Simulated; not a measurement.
# O2Sm2Te, r2SCAN: a self-consistent calculation at fixed positions

Program: an electronic-structure code (development build), plane waves with its own PAW datasets. The cell is strained, with displaced atoms. It was generated, and needn't be a real material.

## Input

Lengths are in Å, energies in eV and positions fractional. Keys for the starting density, mixing and convergence are left out.

```yaml
crystal:
  lattice:
    - [-0.019798, 3.905318, 0.001435]
    - [3.902564, -0.019798, 0.018966]
    - [1.911368, 1.940489, -6.175145]
  atoms:
    - { symbol: O, position: [0.246933, 0.757059, 0.499369] }
    - { symbol: O, position: [0.759356, 0.233725, 0.514976] }
    - { symbol: Sm, position: [0.351311, 0.325153, 0.315447] }
    - { symbol: Sm, position: [0.663909, 0.656708, 0.690519] }
    - { symbol: Te, position: [0.986932, 0.013664, 0.019661] }
kpoints:
  mp_grid: { grid: [5, 5, 3], shift: [0.0, 0.0, 0.5] }
magnetization:
  spin_polarized: false
scf:
  occupations: { method: fermi_dirac }
  lower_state_search: standard
hamiltonian:
  pseudopotentials: { kind: paw }
  xc: r2scan
basis:
  ecutwfc: 500
```

## Result

- Free energy: -24647.9118 eV per cell, -4929.5824 eV per atom (its zero depends on the PAW datasets)
- Energy extrapolated to zero smearing: -24647.6993 eV per cell
- Valence electrons: 60
- k-points at the start of the run: 38
- Spin: not polarised

Electrons near each atom are the smooth valence density's integral over a sphere (radii in Å: O 0.95, Sm 1.40, Te 1.40). The spheres may overlap, only waves up to 11 Å⁻¹ are summed, and the values aren't ionic charges.

| Atom | Electrons |
|---|---|
| O 1 | 5.78 |
| O 2 | 5.77 |
| Sm 3 | 13.81 |
| Sm 4 | 13.82 |
| Te 5 | 14.27 |

Long-wave Fourier components of the smooth valence density, as its integral over the cell times exp(-iG·r), in electrons:

| h k l | d, Å | Re | Im |
|---|---|---|---|
| 0 0 1 | 6.185 | -7.81 | -1.02 |
| 0 1 0 | 3.732 | 1.47 | -1.56 |
| 1 0 0 | 3.725 | 0.09 | 1.47 |
| 1 0 1 | 3.723 | -1.22 | 0.37 |
| 0 1 1 | 3.711 | -1.80 | -2.80 |
| 0 0 2 | 3.093 | 5.99 | -2.74 |
| 0 1 -1 | 2.848 | 24.2 | 1.47 |
| 1 0 -1 | 2.837 | 25.0 | 1.36 |
| 1 0 2 | 2.834 | 26.0 | -2.97 |
| 0 1 2 | 2.821 | 23.9 | -2.60 |
| 1 -1 0 | 2.775 | 15.9 | 0.22 |
| 1 1 1 | 2.746 | 15.8 | -0.95 |
| 1 -1 1 | 2.538 | 9.62 | 0.38 |
| 1 -1 -1 | 2.526 | 10.9 | 2.65 |

This state isn't known to be the ground state.
